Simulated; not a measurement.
# Hg2Cr4O8, PBE: a self-consistent calculation at fixed positions

Program: an electronic-structure code (development build), plane waves with its own PAW datasets. The cell is disordered. It was generated, and needn't be a real material.

## Input

Lengths are in Å, energies in eV and positions fractional. Keys for the starting density, mixing and convergence are left out.

```yaml
crystal:
  lattice:
    - [5.854814, -1.151173, -0.149598]
    - [-0.642356, 5.090205, -0.834124]
    - [0.99853, -0.779621, 6.120765]
  atoms:
    - { symbol: Hg, position: [0.330853, 0.287487, 0.890618] }
    - { symbol: Hg, position: [0.864562, 0.173885, 0.840041] }
    - { symbol: Cr, position: [0.318807, 0.766386, 0.834142] }
    - { symbol: Cr, position: [0.589233, 0.007885, 0.489131] }
    - { symbol: Cr, position: [0.328051, 0.346803, 0.433056] }
    - { symbol: Cr, position: [0.960325, 0.951494, 0.152971] }
    - { symbol: O, position: [0.665664, 0.431982, 0.112153] }
    - { symbol: O, position: [0.793925, 0.566464, 0.385253] }
    - { symbol: O, position: [0.73171, 0.52787, 0.801171] }
    - { symbol: O, position: [0.078603, 0.494772, 0.274848] }
    - { symbol: O, position: [0.178519, 0.913263, 0.539612] }
    - { symbol: O, position: [0.292284, 0.88279, 0.243103] }
    - { symbol: O, position: [0.456246, 0.634392, 0.19188] }
    - { symbol: O, position: [0.589943, 0.006746, 0.111599] }
kpoints:
  mp_grid: { grid: [3, 4, 3], shift: [0.0, 0.5, 0.0] }
magnetization:
  spin_polarized: false
scf:
  occupations: { method: gaussian, width: 0.053 }
  lower_state_search: "off"
hamiltonian:
  pseudopotentials: { kind: paw }
  xc: pbe
basis:
  ecutwfc: 420
```

## Result

- Free energy: -45641.4481 eV per cell, -3260.1034 eV per atom (its zero depends on the PAW datasets)
- Energy extrapolated to zero smearing: -45641.4330 eV per cell
- Valence electrons: 144
- k-points at the start of the run: 18
- Spin: not polarised

Electrons near each atom are the smooth valence density's integral over a sphere (radii in Å: Hg 1.40, Cr 1.40, O 0.95). The spheres may overlap, only waves up to 11 Å⁻¹ are summed, and the values aren't ionic charges.

| Atom | Electrons |
|---|---|
| Hg 1 | 18.78 |
| Hg 2 | 18.65 |
| Cr 3 | 12.97 |
| Cr 4 | 12.94 |
| Cr 5 | 12.86 |
| Cr 6 | 12.81 |
| O 7 | 5.39 |
| O 8 | 5.27 |
| O 9 | 5.36 |
| O 10 | 5.33 |
| O 11 | 5.38 |
| O 12 | 5.45 |
| O 13 | 5.46 |
| O 14 | 5.46 |

Long-wave Fourier components of the smooth valence density, as its integral over the cell times exp(-iG·r), in electrons:

| h k l | d, Å | Re | Im |
|---|---|---|---|
| 0 0 1 | 5.949 | 14.5 | 0.44 |
| 1 0 0 | 5.668 | -12.3 | -10.3 |
| 0 1 0 | 4.769 | 11.1 | -14.7 |
| 0 1 -1 | 4.328 | -15.5 | -8.24 |
| 1 -1 0 | 4.274 | 2.61 | 6.88 |
| 1 0 1 | 4.258 | 8.19 | 1.49 |
| 1 -1 1 | 4.085 | 0.75 | -1.55 |
| 1 0 -1 | 3.965 | 4.68 | 4.04 |
| 0 1 1 | 3.314 | 13.7 | -4.65 |
| 1 1 0 | 3.236 | 9.57 | 5.15 |
| 1 -1 -1 | 3.071 | 12.1 | 11.0 |
| 1 1 -1 | 3.027 | 12.3 | -13.5 |
| 0 0 2 | 2.975 | -4.52 | 25.1 |
| 0 1 -2 | 2.895 | -12.7 | 3.63 |

This state isn't known to be the ground state.
